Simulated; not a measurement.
# Pr4Au8In4, PBE: a self-consistent calculation at fixed positions

Program: an electronic-structure code (development build), plane waves with its own PAW datasets. The cell is a slab in vacuum. It was generated, and needn't be a real material.

## Input

Lengths are in Å, energies in eV and positions fractional. Keys for the starting density, mixing and convergence are left out.

```yaml
crystal:
  lattice:
    - [4.947157, 0.0, 0.0]
    - [-2.502284, -4.154154, 0.0]
    - [0.0, 0.0, 26.402224]
  atoms:
    - { symbol: Pr, position: [0.370208, 0.753312, 0.106257] }
    - { symbol: Pr, position: [0.997929, 0.087685, 0.245724] }
    - { symbol: Pr, position: [0.677514, 0.449191, 0.40636] }
    - { symbol: Pr, position: [0.360505, 0.794318, 0.54803] }
    - { symbol: Au, position: [0.711505, 0.416439, 0.054299] }
    - { symbol: Au, position: [0.290987, 0.708059, 0.21078] }
    - { symbol: Au, position: [0.034004, 0.13087, 0.366847] }
    - { symbol: Au, position: [0.779778, 0.519006, 0.522394] }
    - { symbol: Au, position: [0.967879, 0.054885, 0.140598] }
    - { symbol: Au, position: [0.631083, 0.429544, 0.289865] }
    - { symbol: Au, position: [0.450199, 0.824898, 0.450107] }
    - { symbol: Au, position: [0.093293, 0.184649, 0.592628] }
    - { symbol: In, position: [0.003378, 0.099912, 0.025275] }
    - { symbol: In, position: [0.611722, 0.336658, 0.169067] }
    - { symbol: In, position: [0.333566, 0.775681, 0.325008] }
    - { symbol: In, position: [0.013897, 0.103383, 0.48676] }
kpoints:
  mp_grid: { grid: [4, 4, 1], shift: [0.0, 0.5, 0.0] }
magnetization:
  spin_polarized: false
scf:
  occupations: { method: fermi_dirac }
  lower_state_search: "off"
hamiltonian:
  pseudopotentials: { kind: paw }
  xc: pbe
basis:
  ecutwfc: 420
```

## Result

- Free energy: -155327.1281 eV per cell, -9707.9455 eV per atom (its zero depends on the PAW datasets)
- Energy extrapolated to zero smearing: -155326.2488 eV per cell
- Valence electrons: 256
- k-points at the start of the run: 8
- Spin: not polarised

Electrons near each atom are the smooth valence density's integral over a sphere (radii in Å: Pr 1.40, Au 1.40, In 1.40). The spheres may overlap, only waves up to 11 Å⁻¹ are summed, and the values aren't ionic charges.

| Atom | Electrons |
|---|---|
| Pr 1 | 10.61 |
| Pr 2 | 10.58 |
| Pr 3 | 10.52 |
| Pr 4 | 10.72 |
| Au 5 | 17.85 |
| Au 6 | 18.03 |
| Au 7 | 17.90 |
| Au 8 | 18.06 |
| Au 9 | 18.07 |
| Au 10 | 17.92 |
| Au 11 | 18.09 |
| Au 12 | 17.84 |
| In 13 | 11.39 |
| In 14 | 11.60 |
| In 15 | 11.48 |
| In 16 | 11.69 |

Long-wave Fourier components of the smooth valence density, as the integral over the cell of the density times exp(-iG·r), in electrons:

| h k l | d, Å | Re | Im |
|---|---|---|---|
| 0 0 1 | 26.402 | -47.6 | -114 |
| 0 0 2 | 13.201 | 32.2 | -33.1 |
| 0 0 3 | 8.801 | -27.4 | -4.82 |
| 0 0 4 | 6.601 | 6.38 | -28.8 |
| 0 0 5 | 5.280 | 1.28 | 5.51 |
| 0 0 6 | 4.400 | 4.69 | -14.5 |
| 1 -1 0 | 4.264 | 13.2 | 8.47 |
| 1 0 0 | 4.238 | 13.2 | 4.60 |
| 1 -1 1 | 4.209 | -2.95 | -6.72 |
| 1 -1 -1 | 4.209 | -3.32 | -10.9 |
| 1 0 1 | 4.184 | 3.02 | 19.0 |
| 1 0 -1 | 4.184 | -2.35 | 2.51 |
| 0 1 0 | 4.154 | 5.31 | -14.9 |
| 0 1 1 | 4.104 | -1.30 | -6.92 |

This state isn't known to be the ground state. Spin polarisation was switched off, and a magnetic state may lie much lower.
